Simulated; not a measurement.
# PdCoO2, r2SCAN: a self-consistent calculation at fixed positions

Program: an electronic-structure code (development build), plane waves with its own PAW datasets. The cell is a slab in vacuum. It was generated, and needn't be a real material.

## Input

Lengths are in Å, energies in eV and positions fractional. Keys for the starting density, mixing and convergence are left out.

```yaml
crystal:
  lattice:
    - [2.811786, 0.0, 0.0]
    - [-1.323656, 6.168008, 0.0]
    - [0.0, 0.0, 18.51629965]
  atoms:
    - { symbol: Pd, position: [0.849311, 0.022818, 0.47540482] }
    - { symbol: Co, position: [0.124052, 0.552589, 0.540945] }
    - { symbol: O, position: [0.022086, 0.343391, 0.459055] }
    - { symbol: O, position: [0.689724, 0.689103, 0.48845596] }
kpoints:
  mp_grid: { grid: [7, 3, 1], shift: [0.5, 0.5, 0.0] }
magnetization:
  spin_polarized: false
scf:
  occupations: { method: fermi_dirac, width: 0.0176 }
  lower_state_search: "off"
hamiltonian:
  pseudopotentials: { kind: paw }
  xc: r2scan
efield:
  axis: 3
  dipole_correction: true
basis:
  ecutwfc: 500
```

## Result

- Free energy: -13247.2287 eV per cell, -3311.8072 eV per atom (its zero depends on the PAW datasets)
- Energy extrapolated to zero smearing: -13247.2259 eV per cell
- Valence electrons: 47
- k-points at the start of the run: 11
- Spin: not polarised

Electrons near each atom are the smooth valence density's integral over a sphere (radii in Å: Pd 1.40, Co 1.39, O 0.95). The spheres may overlap, only waves up to 11 Å⁻¹ are summed, and the values aren't ionic charges.

| Atom | Electrons |
|---|---|
| Pd 1 | 17.14 |
| Co 2 | 16.65 |
| O 3 | 5.41 |
| O 4 | 5.57 |

Long-wave Fourier components of the smooth valence density, as its integral over the cell times exp(-iG·r), in electrons:

| h k l | d, Å | Re | Im |
|---|---|---|---|
| 0 0 1 | 18.516 | -45.5 | -0.48 |
| 0 0 2 | 9.258 | 41.3 | 0.99 |
| 0 0 3 | 6.172 | -35.0 | -1.53 |
| 0 1 0 | 6.168 | -4.11 | 3.26 |
| 0 1 1 | 5.852 | 1.29 | -8.31 |
| 0 1 -1 | 5.852 | 6.13 | 1.82 |
| 0 1 2 | 5.133 | 1.94 | 12.8 |
| 0 1 -2 | 5.133 | -7.16 | -6.41 |
| 0 0 4 | 4.629 | 27.4 | 2.07 |
| 0 1 3 | 4.363 | -5.17 | -16.4 |
| 0 1 -3 | 4.363 | 7.13 | 10.1 |
| 0 0 5 | 3.703 | -19.4 | -2.57 |
| 0 1 4 | 3.702 | 8.02 | 18.7 |
| 0 1 -4 | 3.702 | -6.15 | -12.7 |

This state isn't known to be the ground state.
